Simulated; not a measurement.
# RuGa, PBE: a self-consistent calculation at fixed positions

Program: an electronic-structure code (development build), plane waves with its own PAW datasets. The cell is a known structure type with other elements put in, at an estimated volume. It was generated, and needn't be a real material.

## Input

Lengths are in Å, energies in eV and positions fractional. Keys for the starting density, mixing and convergence are left out.

```yaml
crystal:
  lattice:
    - [2.976106, 0.0, 0.0]
    - [0.0, 2.976106, 0.0]
    - [0.0, 0.0, 2.976106]
  atoms:
    - { symbol: Ru, position: [0.5, 0.5, 0.5] }
    - { symbol: Ga, position: [0.0, 0.0, 0.0] }
kpoints:
  mp_grid: { grid: [6, 6, 6], shift: [0.0, 0.0, 0.0] }
magnetization:
  spin_polarized: false
scf:
  occupations: { method: fermi_dirac }
  lower_state_search: "off"
hamiltonian:
  pseudopotentials: { kind: paw }
  xc: pbe
basis:
  ecutwfc: 420
```

## Result

- Free energy: -9662.2271 eV per cell, -4831.1135 eV per atom (its zero depends on the PAW datasets)
- Energy extrapolated to zero smearing: -9662.2012 eV per cell
- Valence electrons: 29
- k-points at the start of the run: 20
- Spin: not polarised

Electrons near each atom are the smooth valence density's integral over a sphere (radii in Å: Ru 1.40, Ga 1.40). The spheres may overlap, only waves up to 11 Å⁻¹ are summed, and the values aren't ionic charges.

| Atom | Electrons |
|---|---|
| Ru 1 | 15.49 |
| Ga 2 | 12.67 |

Long-wave Fourier components of the smooth valence density, as its integral over the cell times exp(-iG·r), in electrons:

| h k l | d, Å | Re | Im |
|---|---|---|---|
| 0 0 1 | 2.976 | -0.58 | 0.00 |
| 0 1 0 | 2.976 | -0.58 | 0.00 |
| 1 0 0 | 2.976 | -0.58 | 0.00 |
| 0 1 1 | 2.104 | 13.5 | 0.00 |
| 0 1 -1 | 2.104 | 13.5 | 0.00 |
| 1 0 1 | 2.104 | 13.5 | 0.00 |
| 1 0 -1 | 2.104 | 13.5 | 0.00 |
| 1 1 0 | 2.104 | 13.5 | 0.00 |
| 1 -1 0 | 2.104 | 13.5 | 0.00 |
| 1 1 1 | 1.718 | 1.77 | 0.00 |
| 1 1 -1 | 1.718 | 1.77 | 0.00 |
| 1 -1 1 | 1.718 | 1.77 | 0.00 |
| 1 -1 -1 | 1.718 | 1.77 | 0.00 |
| 0 0 2 | 1.488 | 8.34 | 0.00 |

This state isn't known to be the ground state.
